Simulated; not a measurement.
# Pt2H8K4, r2SCAN: a self-consistent calculation at fixed positions

Program: an electronic-structure code (development build), plane waves with its own PAW datasets. The cell is disordered. It was generated, and needn't be a real material.

## Input

Lengths are in Å, energies in eV and positions fractional. Keys for the starting density, mixing and convergence are left out.

```yaml
crystal:
  lattice:
    - [6.122418, 0.20658, 1.190878]
    - [-1.291519, 7.132815, -0.170783]
    - [-0.715628, 0.25281, 5.962478]
  atoms:
    - { symbol: Pt, position: [0.514775, 0.995121, 0.537669] }
    - { symbol: Pt, position: [0.721162, 0.530842, 0.940949] }
    - { symbol: H, position: [0.393507, 0.245702, 0.431805] }
    - { symbol: H, position: [0.611117, 0.317197, 0.556223] }
    - { symbol: H, position: [0.308127, 0.772502, 0.738015] }
    - { symbol: H, position: [0.644221, 0.76439, 0.125822] }
    - { symbol: H, position: [0.506864, 0.7182, 0.81465] }
    - { symbol: H, position: [0.050272, 0.524186, 0.013373] }
    - { symbol: H, position: [0.807948, 0.887667, 0.317155] }
    - { symbol: H, position: [0.161869, 0.705843, 0.928863] }
    - { symbol: K, position: [0.925978, 0.953745, 0.822583] }
    - { symbol: K, position: [0.141604, 0.719367, 0.352902] }
    - { symbol: K, position: [0.438665, 0.132165, 0.03172] }
    - { symbol: K, position: [0.942022, 0.243829, 0.307467] }
kpoints:
  mp_grid: { grid: [3, 3, 3], shift: [0.5, 0.5, 0.5] }
magnetization:
  spin_polarized: false
scf:
  occupations: { method: gaussian, width: 0.2004 }
  lower_state_search: "off"
hamiltonian:
  pseudopotentials: { kind: paw }
  xc: r2scan
basis:
  ecutwfc: 500
```

## Result

- Free energy: -31363.7127 eV per cell, -2240.2652 eV per atom (its zero depends on the PAW datasets)
- Energy extrapolated to zero smearing: -31363.6835 eV per cell
- Valence electrons: 80
- k-points at the start of the run: 14
- Spin: not polarised

Electrons near each atom are the smooth valence density's integral over a sphere (radii in Å: Pt 1.40, H 0.66, K 1.40). The spheres may overlap, only waves up to 11 Å⁻¹ are summed, and the values aren't ionic charges.

| Atom | Electrons |
|---|---|
| Pt 1 | 16.74 |
| Pt 2 | 16.70 |
| H 3 | 0.53 |
| H 4 | 0.49 |
| H 5 | 0.53 |
| H 6 | 0.50 |
| H 7 | 0.49 |
| H 8 | 0.54 |
| H 9 | 0.55 |
| H 10 | 0.55 |
| K 11 | 7.86 |
| K 12 | 7.85 |
| K 13 | 7.87 |
| K 14 | 7.87 |

Long-wave Fourier components of the smooth valence density, as its integral over the cell times exp(-iG·r), in electrons:

| h k l | d, Å | Re | Im |
|---|---|---|---|
| 0 1 0 | 7.163 | 11.0 | 2.77 |
| 1 0 0 | 6.153 | -9.01 | 14.5 |
| 0 0 1 | 5.986 | 3.34 | 2.29 |
| 1 -1 0 | 5.058 | -14.0 | -13.9 |
| 0 1 1 | 4.713 | -26.5 | 2.65 |
| 0 1 -1 | 4.483 | -14.9 | -3.28 |
| 1 0 1 | 4.475 | -3.51 | 4.56 |
| 1 1 0 | 4.356 | -8.75 | -5.79 |
| 1 0 -1 | 4.128 | 13.0 | 19.0 |
| 1 -1 1 | 3.923 | 25.5 | -8.52 |
| 1 -1 -1 | 3.807 | 14.9 | -24.8 |
| 1 1 1 | 3.679 | 6.26 | -11.1 |
| 0 2 0 | 3.582 | 14.3 | -8.40 |
| 1 1 -1 | 3.383 | 3.63 | -8.27 |

This state isn't known to be the ground state.
